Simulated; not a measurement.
# Ba2As4, a composed functional: a self-consistent calculation at fixed positions

Program: an electronic-structure code (development build), plane waves with its own PAW datasets. The cell is a known structure type with other elements put in, at an estimated volume. It was generated, and needn't be a real material.

## Input

Lengths are in Å, energies in eV and positions fractional. Keys for the starting density, mixing and convergence are left out.

```yaml
crystal:
  lattice:
    - [4.873598, 0.0, 0.0]
    - [0.0, 4.10158, 0.0]
    - [-1.778513, 0.0, 8.698918]
  atoms:
    - { symbol: Ba, position: [0.41978, 0.25, 0.2847] }
    - { symbol: Ba, position: [0.58022, 0.75, 0.7153] }
    - { symbol: As, position: [0.82881, 0.25, 0.02234] }
    - { symbol: As, position: [0.17119, 0.75, 0.97766] }
    - { symbol: As, position: [0.0391, 0.25, 0.6047] }
    - { symbol: As, position: [0.9609, 0.75, 0.3953] }
kpoints:
  mp_grid: { grid: [4, 5, 2], shift: [0.0, 0.0, 0.5] }
magnetization:
  spin_polarized: false
scf:
  occupations: { method: fermi_dirac }
  lower_state_search: "off"
hamiltonian:
  pseudopotentials: { kind: paw }
  xc: { exchange: { rpw86: 0.81, rpbe: 0.19 }, correlation: lda }
basis:
  ecutwfc: 420
```

## Result

- Free energy: -31808.0073 eV per cell, -5301.3346 eV per atom (its zero depends on the PAW datasets)
- Energy extrapolated to zero smearing: -31807.9922 eV per cell
- Valence electrons: 80
- k-points at the start of the run: 12
- Spin: not polarised

Electrons near each atom are the smooth valence density's integral over a sphere (radii in Å: Ba 1.40, As 1.40). The spheres may overlap, only waves up to 11 Å⁻¹ are summed, and the values aren't ionic charges.

| Atom | Electrons |
|---|---|
| Ba 1 | 7.42 |
| Ba 2 | 7.42 |
| As 3 | 13.93 |
| As 4 | 13.93 |
| As 5 | 13.98 |
| As 6 | 13.98 |

Long-wave Fourier components of the smooth valence density, as the integral over the cell of the density times exp(-iG·r), in electrons:

| h k l | d, Å | Re | Im |
|---|---|---|---|
| 0 0 1 | 8.699 | 1.98 | 0.00 |
| 1 0 0 | 4.775 | 25.6 | 0.00 |
| 1 0 -1 | 4.592 | -6.20 | 0.00 |
| 0 0 2 | 4.349 | 19.2 | 0.00 |
| 1 0 1 | 3.871 | -3.43 | 0.00 |
| 0 1 1 | 3.710 | 1.57 | 0.00 |
| 0 1 -1 | 3.710 | -1.57 | 0.00 |
| 1 0 -2 | 3.594 | 20.9 | 0.00 |
| 1 1 0 | 3.111 | 9.76 | 0.00 |
| 1 -1 0 | 3.111 | -9.76 | 0.00 |
| 1 1 -1 | 3.059 | 5.80 | 0.00 |
| 1 -1 -1 | 3.059 | -5.80 | 0.00 |
| 0 1 2 | 2.984 | -22.3 | 0.00 |
| 0 1 -2 | 2.984 | 22.3 | 0.00 |

This state isn't known to be the ground state.
